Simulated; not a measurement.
# Co2Ge2Ce, PBE +U with spin-orbit coupling: a self-consistent calculation at fixed positions

Program: an electronic-structure code (development build), plane waves with its own PAW datasets. The cell is a crystal's, with a point defect. It was generated, and needn't be a real material.

## Input

Lengths are in Å, energies in eV and positions fractional. Keys for the starting density, mixing and convergence are left out.

```yaml
crystal:
  lattice:
    - [3.997147, -0.174782, -0.023349]
    - [-0.174782, 4.157647, 0.007275]
    - [-0.038438, 0.011977, 6.798548]
  atoms:
    - { symbol: Co, position: [0.9815, 0.98086, 0.991043] }
    - { symbol: Co, position: [0.511259, 0.500681, 0.998663] }
    - { symbol: Ge, position: [0.019577, 0.526636, 0.80272] }
    - { symbol: Ge, position: [0.504109, 0.005532, 0.163967] }
    - { symbol: Ce, position: [0.48355, 0.981249, 0.650547] }
kpoints:
  mp_grid: { grid: [5, 4, 3], shift: [0.0, 0.5, 0.5] }
magnetization:
  noncollinear: true
  spin_orbit: true
scf:
  occupations: { method: fermi_dirac }
hamiltonian:
  pseudopotentials: { kind: paw_fr }
  xc: pbe
  hubbard:
    projectors: all-electron-ortho-atomic
    sites: [{ species: Ce, l: f, u: 2.57, j: 0.5 }]
basis:
  ecutwfc: 420
```

## Result

- Free energy: -25424.0650 eV per cell, -5084.8130 eV per atom (its zero depends on the PAW datasets)
- Energy extrapolated to zero smearing: -25423.9194 eV per cell
- Valence electrons: 74
- k-points at the start of the run: 30
- Spin: spinor wavefunctions, with every site's spin moment under 0.01 μB

Electrons near each atom are the smooth valence density's integral over a sphere (radii in Å: Co 1.39, Ge 1.40, Ce 1.40). The spheres may overlap, only waves up to 11 Å⁻¹ are summed, and the values aren't ionic charges.

| Atom | Electrons |
|---|---|
| Co 1 | 16.87 |
| Co 2 | 16.76 |
| Ge 3 | 13.32 |
| Ge 4 | 13.15 |
| Ce 5 | 9.35 |

Eigenvalues of the Hubbard occupation matrices (spin and orbital together):

- Ce 5 4f: 0.01 0.01 0.01 0.01 0.02 0.02 0.02 0.02 0.03 0.03 0.04 0.04 0.40 0.40

Long-wave Fourier components of the smooth valence density, as its integral over the cell times exp(-iG·r), in electrons:

| h k l | d, Å | Re | Im |
|---|---|---|---|
| 0 0 1 | 6.798 | 37.1 | 10.0 |
| 0 1 0 | 4.146 | 6.85 | 4.13 |
| 1 0 0 | 3.986 | -6.65 | 0.88 |
| 0 1 1 | 3.544 | -4.05 | -11.8 |
| 0 1 -1 | 3.535 | 1.30 | 15.2 |
| 1 0 -1 | 3.456 | -0.71 | -12.2 |
| 1 0 1 | 3.422 | 2.92 | 17.3 |
| 0 0 2 | 3.399 | 11.6 | -6.11 |
| 1 -1 0 | 3.005 | 1.19 | -1.34 |
| 1 -1 -1 | 2.759 | 18.4 | 2.12 |
| 1 1 0 | 2.758 | 1.81 | 4.30 |
| 1 -1 1 | 2.738 | 18.9 | -4.14 |
| 0 1 2 | 2.632 | 0.56 | -15.2 |
| 0 1 -2 | 2.625 | 2.46 | 15.7 |

A later search on this cell and these settings reached a state 139 meV per atom lower, so the state above isn't the ground state. An open f shell has many self-consistent states, and a run often ends in a higher one.
